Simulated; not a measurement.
# CuO2Ca2Cl2, PBE with spin-orbit coupling: a self-consistent calculation at fixed positions

Program: an electronic-structure code (development build), plane waves with its own PAW datasets. The cell matches entry 2002174 of the Crystallography Open Database, at 0.982 times its volume per atom.

## Input

Lengths are in Å, energies in eV and positions fractional. Keys for the starting density, mixing and convergence are left out.

```yaml
crystal:
  lattice:
    - [-1.92151831, 1.92151831, 7.44302555]
    - [1.92151831, -1.92151831, 7.44302555]
    - [1.92151831, 1.92151831, -7.44302555]
  atoms:
    - { symbol: Cu, position: [0.0, 0.0, 0.0], spin: 1, spin_axis: [0.24251, 0.24251, -0.93935] }
    - { symbol: O, position: [0.5, 0.0, 0.5] }
    - { symbol: O, position: [0.0, 0.5, 0.5] }
    - { symbol: Ca, position: [0.3957, 0.3957, 0.0] }
    - { symbol: Ca, position: [0.6043, 0.6043, 0.0] }
    - { symbol: Cl, position: [0.1826, 0.1826, 0.0] }
    - { symbol: Cl, position: [0.8174, 0.8174, 0.0] }
kpoints:
  mp_grid: { grid: [5, 5, 7], shift: [0.5, 0.5, 0.5] }
magnetization:
  noncollinear: true
  spin_orbit: true
scf:
  occupations: { method: fermi_dirac }
hamiltonian:
  pseudopotentials: { kind: paw_fr }
  xc: pbe
basis:
  ecutwfc: 420
```

## Result

- Free energy: -13562.4556 eV per cell, -1937.4937 eV per atom (its zero depends on the PAW datasets)
- Energy extrapolated to zero smearing: -13562.4409 eV per cell
- Valence electrons: 65
- k-points at the start of the run: 54
- Spin: spinor wavefunctions, with every site's spin moment under 0.01 μB

Electrons near each atom are the smooth valence density's integral over a sphere (radii in Å: Cu 1.40, O 0.95, Ca 1.40, Cl 1.28). The spheres may overlap, only waves up to 11 Å⁻¹ are summed, and the values aren't ionic charges.

| Atom | Electrons |
|---|---|
| Cu 1 | 19.38 |
| O 2 | 5.70 |
| O 3 | 5.70 |
| Ca 4 | 8.48 |
| Ca 5 | 8.48 |
| Cl 6 | 6.27 |
| Cl 7 | 6.27 |

Long-wave Fourier components of the smooth valence density, as its integral over the cell times exp(-iG·r), in electrons:

| h k l | d, Å | Re | Im |
|---|---|---|---|
| 1 1 -1 | 7.443 | 25.8 | 0.00 |
| 2 2 -2 | 3.721 | 13.3 | 0.00 |
| 0 1 0 | 3.721 | 9.01 | 0.00 |
| 0 1 -1 | 3.721 | 9.01 | 0.00 |
| 1 0 0 | 3.721 | 9.01 | 0.00 |
| 1 0 -1 | 3.721 | 9.01 | 0.00 |
| 1 2 -2 | 3.038 | 11.9 | 0.00 |
| 1 2 -1 | 3.038 | 11.9 | 0.00 |
| 2 1 -2 | 3.038 | 11.9 | 0.00 |
| 2 1 -1 | 3.038 | 11.9 | 0.00 |
| 0 0 1 | 2.717 | 21.7 | 0.00 |
| 1 -1 0 | 2.717 | 21.7 | 0.00 |
| 0 2 -1 | 2.553 | 4.33 | 0.00 |
| 1 1 0 | 2.553 | 4.33 | 0.00 |

This state isn't known to be the ground state.
